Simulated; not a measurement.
# TeZnY3S3, r2SCAN: a self-consistent calculation at fixed positions

Program: an electronic-structure code (development build), plane waves with its own PAW datasets. The cell is a stack of two films. It was generated, and needn't be a real material.

## Input

Lengths are in Å, energies in eV and positions fractional. Keys for the starting density, mixing and convergence are left out.

```yaml
crystal:
  lattice:
    - [3.922901, 0.008897, 0.069775]
    - [-1.953745, 3.507118, -0.078779]
    - [0.23577, -0.171252, 13.411797]
  atoms:
    - { symbol: Te, position: [0.265814, 0.586931, 0.069762] }
    - { symbol: Zn, position: [0.030685, 0.90773, 0.200104] }
    - { symbol: "Y", position: [0.125008, 0.566858, 0.467853] }
    - { symbol: "Y", position: [0.850389, 0.922447, 0.695412] }
    - { symbol: "Y", position: [0.574538, 0.276926, 0.906041] }
    - { symbol: S, position: [0.85713, 0.932609, 0.359328] }
    - { symbol: S, position: [0.513956, 0.280127, 0.576864] }
    - { symbol: S, position: [0.160719, 0.583997, 0.783609] }
kpoints:
  mp_grid: { grid: [5, 5, 2], shift: [0.0, 0.0, 0.0] }
magnetization:
  spin_polarized: false
scf:
  occupations: { method: fermi_dirac, width: 0.0431 }
  lower_state_search: "off"
hamiltonian:
  pseudopotentials: { kind: paw }
  xc: r2scan
basis:
  ecutwfc: 500
```

## Result

- Free energy: -24629.8006 eV per cell, -3078.7251 eV per atom (its zero depends on the PAW datasets)
- Energy extrapolated to zero smearing: -24629.7919 eV per cell
- Valence electrons: 79
- k-points at the start of the run: 26
- Spin: not polarised

Electrons near each atom are the smooth valence density's integral over a sphere (radii in Å: Te 1.40, Zn 1.40, Y 1.40, S 1.32). The spheres may overlap, only waves up to 11 Å⁻¹ are summed, and the values aren't ionic charges.

| Atom | Electrons |
|---|---|
| Te 1 | 14.25 |
| Zn 2 | 11.18 |
| Y 3 | 8.95 |
| Y 4 | 9.07 |
| Y 5 | 8.89 |
| S 6 | 5.49 |
| S 7 | 5.58 |
| S 8 | 5.65 |

Long-wave Fourier components of the smooth valence density, as its integral over the cell times exp(-iG·r), in electrons:

| h k l | d, Å | Re | Im |
|---|---|---|---|
| 0 0 1 | 13.402 | 5.04 | -0.28 |
| 0 0 2 | 6.701 | 2.22 | -8.15 |
| 0 0 3 | 4.467 | -5.39 | -8.12 |
| 0 1 0 | 3.511 | -3.15 | 9.64 |
| 1 0 0 | 3.431 | 10.9 | -8.63 |
| 0 1 -1 | 3.417 | -13.9 | 3.64 |
| 1 -1 0 | 3.416 | 0.35 | 2.02 |
| 0 1 1 | 3.375 | 4.04 | -2.51 |
| 0 0 4 | 3.351 | -0.06 | 5.90 |
| 1 -1 1 | 3.345 | -2.26 | -2.59 |
| 1 0 1 | 3.339 | -14.3 | -17.1 |
| 1 0 -1 | 3.309 | 2.53 | 2.15 |
| 1 -1 -1 | 3.276 | -2.69 | 4.84 |
| 0 1 -2 | 3.143 | -26.8 | -4.08 |

This state isn't known to be the ground state.
